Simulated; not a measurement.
# I6Cs2Pt, PBE: a self-consistent calculation at fixed positions

Program: an electronic-structure code (development build), plane waves with its own PAW datasets. The cell is strained, with displaced atoms. It was generated, and needn't be a real material.

## Input

Lengths are in Å, energies in eV and positions fractional. Keys for the starting density, mixing and convergence are left out.

```yaml
crystal:
  lattice:
    - [-0.128776, 5.549438, 5.55764]
    - [5.547474, -0.089767, 5.518631]
    - [5.693091, 5.656046, -0.235384]
  atoms:
    - { symbol: I, position: [0.24387, 0.230758, 0.767024] }
    - { symbol: I, position: [0.785968, 0.746441, 0.227586] }
    - { symbol: I, position: [0.765382, 0.24531, 0.22705] }
    - { symbol: I, position: [0.239446, 0.737, 0.780193] }
    - { symbol: I, position: [0.227582, 0.776302, 0.246874] }
    - { symbol: I, position: [0.756818, 0.261072, 0.724613] }
    - { symbol: Cs, position: [0.258783, 0.251438, 0.251242] }
    - { symbol: Cs, position: [0.768304, 0.734589, 0.742375] }
    - { symbol: Pt, position: [0.00253, 0.013478, 0.98645] }
kpoints:
  mp_grid: { grid: [3, 3, 3], shift: [0.0, 0.0, 0.0] }
magnetization:
  spin_polarized: false
scf:
  occupations: { method: fermi_dirac }
  lower_state_search: "off"
hamiltonian:
  pseudopotentials: { kind: paw }
  xc: pbe
basis:
  ecutwfc: 420
```

## Result

- Free energy: -68949.0653 eV per cell, -7661.0073 eV per atom (its zero depends on the PAW datasets)
- Energy extrapolated to zero smearing: -68949.0478 eV per cell
- Valence electrons: 138
- k-points at the start of the run: 14
- Spin: not polarised

Electrons near each atom are the smooth valence density's integral over a sphere (radii in Å: I 1.40, Cs 1.40, Pt 1.40). The spheres may overlap, only waves up to 11 Å⁻¹ are summed, and the values aren't ionic charges.

| Atom | Electrons |
|---|---|
| I 1 | 15.12 |
| I 2 | 15.08 |
| I 3 | 15.09 |
| I 4 | 15.08 |
| I 5 | 15.06 |
| I 6 | 15.06 |
| Cs 7 | 6.69 |
| Cs 8 | 6.69 |
| Pt 9 | 16.89 |

Long-wave Fourier components of the smooth valence density, as the integral over the cell of the density times exp(-iG·r), in electrons:

| h k l | d, Å | Re | Im |
|---|---|---|---|
| 0 0 1 | 6.725 | 22.3 | 1.12 |
| 1 0 0 | 6.559 | 25.6 | -0.54 |
| 0 1 0 | 6.500 | 17.3 | -1.47 |
| 1 1 1 | 6.363 | 19.3 | -0.22 |
| 0 1 1 | 5.680 | 31.4 | 0.00 |
| 1 1 0 | 5.648 | 31.5 | -1.21 |
| 1 0 1 | 5.645 | 31.5 | -5.39 |
| 1 0 -1 | 4.105 | -1.07 | -0.87 |
| 0 1 -1 | 4.064 | -2.17 | 3.67 |
| 1 1 2 | 4.007 | -1.65 | -1.41 |
| 1 -1 0 | 4.000 | -2.32 | -6.65 |
| 2 1 1 | 3.925 | -1.92 | -0.66 |
| 1 2 1 | 3.912 | -2.61 | -6.87 |
| 1 1 -1 | 3.488 | 8.78 | -1.20 |

This state isn't known to be the ground state.
